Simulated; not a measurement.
# CrHf7O16, PBE +U: a self-consistent calculation at fixed positions

Program: an electronic-structure code (development build), plane waves with its own PAW datasets. The cell is a crystal's, with a point defect. It was generated, and needn't be a real material.

## Input

Lengths are in Å, energies in eV and positions fractional. Keys for the starting density, mixing and convergence are left out.

```yaml
crystal:
  lattice:
    - [0.0, 5.09880304, 5.09880304]
    - [5.09880304, 0.0, 5.09880304]
    - [5.09880304, 5.09880304, 0.0]
  atoms:
    - { symbol: Cr, position: [0.0, 0.0, 0.0] }
    - { symbol: Hf, position: [0.0, 0.0, 0.5] }
    - { symbol: Hf, position: [0.0, 0.5, 0.0] }
    - { symbol: Hf, position: [0.0, 0.5, 0.5] }
    - { symbol: Hf, position: [0.5, 0.0, 0.0] }
    - { symbol: Hf, position: [0.5, 0.0, 0.5] }
    - { symbol: Hf, position: [0.5, 0.5, 0.0] }
    - { symbol: Hf, position: [0.5, 0.5, 0.5] }
    - { symbol: O, position: [0.128527772, 0.128527772, 0.128527772] }
    - { symbol: O, position: [0.128527772, 0.128527772, 0.614416683] }
    - { symbol: O, position: [0.128527772, 0.614416683, 0.128527772] }
    - { symbol: O, position: [0.125, 0.625, 0.625] }
    - { symbol: O, position: [0.614416683, 0.128527772, 0.128527772] }
    - { symbol: O, position: [0.625, 0.125, 0.625] }
    - { symbol: O, position: [0.625, 0.625, 0.125] }
    - { symbol: O, position: [0.625, 0.625, 0.625] }
    - { symbol: O, position: [0.375, 0.375, 0.375] }
    - { symbol: O, position: [0.375, 0.375, 0.875] }
    - { symbol: O, position: [0.375, 0.875, 0.375] }
    - { symbol: O, position: [0.385583317, 0.871472228, 0.871472228] }
    - { symbol: O, position: [0.875, 0.375, 0.375] }
    - { symbol: O, position: [0.871472228, 0.385583317, 0.871472228] }
    - { symbol: O, position: [0.871472228, 0.871472228, 0.385583317] }
    - { symbol: O, position: [0.871472228, 0.871472228, 0.871472228] }
kpoints:
  mp_grid: { grid: [3, 3, 3], shift: [0.0, 0.0, 0.0] }
magnetization:
  spin_polarized: true
  initial_magnetization: 3.0
scf:
  occupations: { method: fermi_dirac, width: 0.0552 }
hamiltonian:
  pseudopotentials: { kind: paw }
  xc: pbe
  hubbard:
    projectors: all-electron-ortho-atomic
    sites: [{ species: Cr, l: d, u_eff: 4.56 }]
basis:
  ecutwfc: 420
total_charge: -1
```

## Result

- Free energy: -122522.4582 eV per cell, -5105.1024 eV per atom (its zero depends on the PAW datasets)
- Energy extrapolated to zero smearing: -122522.4581 eV per cell
- Valence electrons: 293
- k-points at the start of the run: 14 (the crystal's symmetry wasn't imposed)
- Spin: collinear

Electrons near each atom are the smooth valence density's integral over a sphere (radii in Å: Cr 1.40, Hf 1.40, O 0.95). The spheres may overlap, only waves up to 11 Å⁻¹ are summed, and the values aren't ionic charges. The spin moments are the program's own, from other spheres that don't overlap.

| Atom | Electrons | Spin moment, μB |
|---|---|---|
| Cr 1 | 12.86 | 2.91 |
| Hf 2 | 24.16 | 0.00 |
| Hf 3 | 24.16 | 0.00 |
| Hf 4 | 24.16 | 0.00 |
| Hf 5 | 24.16 | 0.00 |
| Hf 6 | 24.16 | 0.00 |
| Hf 7 | 24.16 | 0.00 |
| Hf 8 | 24.13 | 0.00 |
| O 9 | 5.78 | -0.06 |
| O 10 | 5.80 | 0.03 |
| O 11 | 5.78 | -0.06 |
| O 12 | 5.82 | -0.01 |
| O 13 | 5.78 | -0.06 |
| O 14 | 5.82 | -0.01 |
| O 15 | 5.82 | -0.01 |
| O 16 | 5.82 | -0.01 |
| O 17 | 5.82 | -0.01 |
| O 18 | 5.82 | -0.01 |
| O 19 | 5.82 | -0.01 |
| O 20 | 5.78 | -0.06 |
| O 21 | 5.82 | -0.01 |
| O 22 | 5.78 | -0.06 |
| O 23 | 5.80 | 0.03 |
| O 24 | 5.78 | -0.06 |

Eigenvalues of the Hubbard occupation matrices (spin up; spin down):

- Cr 1 3d: 0.37 0.37 0.98 0.99 0.99; 0.04 0.04 0.13 0.14 0.14

Long-wave Fourier components of the smooth valence density, as its integral over the cell times exp(-iG·r), in electrons:

| h k l | d, Å | Re | Im |
|---|---|---|---|
| 0 0 1 | 5.888 | -11.7 | 0.00 |
| 0 1 0 | 5.888 | -11.6 | 0.00 |
| 1 0 0 | 5.888 | -11.6 | 0.00 |
| 1 1 1 | 5.888 | -11.6 | 0.00 |
| 0 1 1 | 5.099 | -12.2 | 0.00 |
| 1 0 1 | 5.099 | -12.2 | 0.00 |
| 1 1 0 | 5.099 | -12.2 | 0.00 |
| 1 2 1 | 3.605 | -8.85 | 0.00 |
| 2 1 1 | 3.605 | -8.85 | 0.00 |
| 0 1 -1 | 3.605 | -8.97 | 0.00 |
| 1 0 -1 | 3.605 | -8.97 | 0.00 |
| 1 1 2 | 3.605 | -8.97 | 0.00 |
| 1 -1 0 | 3.605 | -8.85 | 0.00 |
| 0 1 2 | 3.075 | -8.48 | 0.00 |

This state isn't known to be the ground state.
